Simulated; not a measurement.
# Ni4Yb2, r2SCAN +U: a self-consistent calculation at fixed positions

Program: an electronic-structure code (development build), plane waves with its own PAW datasets. The cell is a known structure type with other elements put in, then strained and with its atoms displaced. It was generated, and needn't be a real material.

## Input

Lengths are in Å, energies in eV and positions fractional. Keys for the starting density, mixing and convergence are left out.

```yaml
crystal:
  lattice:
    - [0.177764, 3.521138, 3.665259]
    - [3.794707, 0.123905, 3.719117]
    - [3.767897, 3.548186, 0.150715]
  atoms:
    - { symbol: Ni, position: [0.615827, 0.621276, 0.657279] }
    - { symbol: Ni, position: [0.129407, 0.61229, 0.61139] }
    - { symbol: Ni, position: [0.628104, 0.626152, 0.121706] }
    - { symbol: Ni, position: [0.618914, 0.119006, 0.633789] }
    - { symbol: Yb, position: [0.011935, 0.975468, 0.005506] }
    - { symbol: Yb, position: [0.240714, 0.23607, 0.272045] }
kpoints:
  mp_grid: { grid: [5, 5, 5], shift: [0.0, 0.0, 0.5] }
magnetization:
  spin_polarized: false
scf:
  occupations: { method: fermi_dirac }
hamiltonian:
  pseudopotentials: { kind: paw }
  xc: r2scan
  hubbard:
    projectors: all-electron-ortho-atomic
    sites:
      - { species: Ni, l: d, u: 3.97, j: 0.77 }
      - { species: Yb, l: f, u: 4.03, j: 0.42 }
basis:
  ecutwfc: 500
```

## Result

- Free energy: -50987.4090 eV per cell, -8497.9015 eV per atom (its zero depends on the PAW datasets)
- Energy extrapolated to zero smearing: -50987.3091 eV per cell
- Valence electrons: 120
- k-points at the start of the run: 63
- Spin: not polarised

Electrons near each atom are the smooth valence density's integral over a sphere (radii in Å: Ni 1.38, Yb 1.40). The spheres may overlap, only waves up to 11 Å⁻¹ are summed, and the values aren't ionic charges.

| Atom | Electrons |
|---|---|
| Ni 1 | 17.77 |
| Ni 2 | 17.79 |
| Ni 3 | 17.79 |
| Ni 4 | 17.78 |
| Yb 5 | 22.25 |
| Yb 6 | 22.21 |

Eigenvalues of the Hubbard occupation matrices (for one spin):

- Ni 1 3d: 0.88 0.88 0.90 0.92 0.93
- Ni 2 3d: 0.87 0.87 0.91 0.92 0.93
- Ni 3 3d: 0.86 0.87 0.91 0.92 0.93
- Ni 4 3d: 0.87 0.87 0.90 0.92 0.93
- Yb 5 4f: 0.98 0.98 0.98 0.99 0.99 0.99 0.99
- Yb 6 4f: 0.98 0.98 0.98 0.99 0.99 0.99 0.99

Long-wave Fourier components of the smooth valence density, as its integral over the cell times exp(-iG·r), in electrons:

| h k l | d, Å | Re | Im |
|---|---|---|---|
| 1 1 1 | 4.318 | 0.28 | -4.75 |
| 0 1 0 | 4.121 | -1.82 | 5.04 |
| 0 0 1 | 4.088 | -2.97 | 4.02 |
| 1 0 0 | 4.049 | -2.74 | 0.13 |
| 0 1 1 | 3.686 | -0.25 | 3.57 |
| 1 1 0 | 3.612 | -0.95 | -1.22 |
| 1 0 1 | 3.470 | -3.28 | -0.40 |
| 1 2 1 | 2.654 | 29.9 | 7.57 |
| 1 1 2 | 2.580 | 30.1 | 4.40 |
| 2 1 1 | 2.535 | 29.5 | 0.36 |
| 1 0 -1 | 2.511 | 28.6 | 8.55 |
| 1 -1 0 | 2.476 | 28.7 | -2.13 |
| 0 1 -1 | 2.471 | 28.0 | 7.85 |
| 1 2 2 | 2.273 | 24.4 | -32.6 |

This state isn't known to be the ground state.
